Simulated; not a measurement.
# ONH3, revPBE: a self-consistent calculation at fixed positions

Program: an electronic-structure code (development build), plane waves with its own PAW datasets. The system is an isolated atom, molecule or cluster in a periodic box.

## Input

Lengths are in Å, energies in eV and positions fractional. Keys for the starting density, mixing and convergence are left out.

```yaml
crystal:
  lattice:
    - [9.380638, 0.0, 0.0]
    - [0.0, 10.974099, 0.0]
    - [0.0, 0.0, 10.47299]
  atoms:
    - { symbol: O, position: [0.487690634, 0.488326357, 0.412808809] }
    - { symbol: "N", position: [0.459445282, 0.519388061, 0.533959768] }
    - { symbol: H, position: [0.484813357, 0.39273289, 0.411524278] }
    - { symbol: H, position: [0.540554718, 0.471674981, 0.588475722] }
    - { symbol: H, position: [0.475972817, 0.60726711, 0.536174172] }
kpoints:
  mp_grid: { grid: [1, 1, 1], shift: [0.0, 0.0, 0.0] }
magnetization:
  spin_polarized: false
scf:
  occupations: { method: fermi_dirac }
  lower_state_search: "off"
hamiltonian:
  pseudopotentials: { kind: paw }
  xc: revpbe
basis:
  ecutwfc: 420
```

## Result

- Free energy: -999.7609 eV per cell, -199.9522 eV per atom (its zero depends on the PAW datasets)
- Energy extrapolated to zero smearing: -999.7609 eV per cell
- Valence electrons: 14
- k-points at the start of the run: 1
- Spin: not polarised

Electrons near each atom are the smooth valence density's integral over a sphere (radii in Å: O 0.95, N 1.02, H 0.66). The spheres may overlap, only waves up to 11 Å⁻¹ are summed, and the values aren't ionic charges.

| Atom | Electrons |
|---|---|
| O 1 | 5.98 |
| N 2 | 5.64 |
| H 3 | 0.88 |
| H 4 | 0.87 |
| H 5 | 1.05 |

Long-wave Fourier components of the smooth valence density, as its integral over the cell times exp(-iG·r), in electrons:

| h k l | d, Å | Re | Im |
|---|---|---|---|
| 0 1 0 | 10.974 | -13.2 | 0.08 |
| 0 0 1 | 10.473 | -12.2 | -1.86 |
| 1 0 0 | 9.381 | -13.1 | -1.78 |
| 0 1 1 | 7.577 | 10.9 | 1.60 |
| 0 1 -1 | 7.577 | 12.1 | -1.97 |
| 1 1 0 | 7.131 | 12.5 | 1.63 |
| 1 -1 0 | 7.131 | 12.2 | 1.73 |
| 1 0 1 | 6.987 | 11.4 | 3.47 |
| 1 0 -1 | 6.987 | 11.5 | -0.23 |
| 1 1 1 | 5.894 | -10.4 | -3.06 |
| 1 1 -1 | 5.894 | -11.6 | 0.31 |
| 1 -1 1 | 5.894 | -11.2 | -3.56 |
| 1 -1 -1 | 5.894 | -10.1 | 0.18 |
| 0 2 0 | 5.487 | 11.2 | -0.10 |

This state isn't known to be the ground state.
